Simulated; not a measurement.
# AgP2Eu2, a composed functional: a self-consistent calculation at fixed positions

Program: an electronic-structure code (development build), plane waves with its own PAW datasets. The cell is a crystal's, with a point defect. It was generated, and needn't be a real material.

## Input

Lengths are in Å, energies in eV and positions fractional. Keys for the starting density, mixing and convergence are left out.

```yaml
crystal:
  lattice:
    - [2.180492, 3.678298, -0.050657]
    - [-2.11898, 3.642784, -0.006047]
    - [-0.08178, -0.060016, 7.859852]
  atoms:
    - { symbol: Ag, position: [0.348866, 0.273507, 0.767444] }
    - { symbol: P, position: [0.373619, 0.253723, 0.258309] }
    - { symbol: P, position: [0.687093, 0.631494, 0.782462] }
    - { symbol: Eu, position: [0.00949, 0.035495, 0.005109] }
    - { symbol: Eu, position: [0.046095, 0.925149, 0.503926] }
kpoints:
  mp_grid: { grid: [5, 5, 3], shift: [0.0, 0.0, 0.0] }
magnetization:
  spin_polarized: false
scf:
  occupations: { method: fermi_dirac }
  lower_state_search: "off"
hamiltonian:
  pseudopotentials: { kind: paw }
  xc:
    exchange: { pbe: { weight: 1.0, kappa: 0.599, mu: 0.2106 } }
    correlation: lyp
basis:
  ecutwfc: 420
```

## Result

- Free energy: -26557.5606 eV per cell, -5311.5121 eV per atom (its zero depends on the PAW datasets)
- Energy extrapolated to zero smearing: -26557.0437 eV per cell
- Valence electrons: 63
- k-points at the start of the run: 38
- Spin: not polarised

Electrons near each atom are the smooth valence density's integral over a sphere (radii in Å: Ag 1.40, P 1.39, Eu 1.40). The spheres may overlap, only waves up to 11 Å⁻¹ are summed, and the values aren't ionic charges.

| Atom | Electrons |
|---|---|
| Ag 1 | 18.38 |
| P 2 | 4.34 |
| P 3 | 4.75 |
| Eu 4 | 14.76 |
| Eu 5 | 14.68 |

Long-wave Fourier components of the smooth valence density, as its integral over the cell times exp(-iG·r), in electrons:

| h k l | d, Å | Re | Im |
|---|---|---|---|
| 0 0 1 | 7.858 | 2.62 | 17.3 |
| 0 0 2 | 3.929 | 3.48 | 3.35 |
| 1 0 0 | 3.733 | 10.9 | -15.1 |
| 0 1 0 | 3.680 | 17.1 | -12.3 |
| 1 1 0 | 3.660 | 8.62 | 8.28 |
| 1 0 -1 | 3.406 | -7.86 | 8.97 |
| 0 1 1 | 3.346 | 9.57 | -11.6 |
| 1 0 1 | 3.339 | 6.82 | -5.43 |
| 1 1 -1 | 3.337 | 4.42 | 4.71 |
| 0 1 -1 | 3.320 | -8.88 | -4.58 |
| 1 1 1 | 3.299 | -7.28 | -13.3 |
| 1 0 -2 | 2.742 | 24.0 | 8.79 |
| 0 1 2 | 2.700 | 21.2 | 11.9 |
| 1 1 -2 | 2.698 | 27.9 | -5.37 |

This state isn't known to be the ground state.
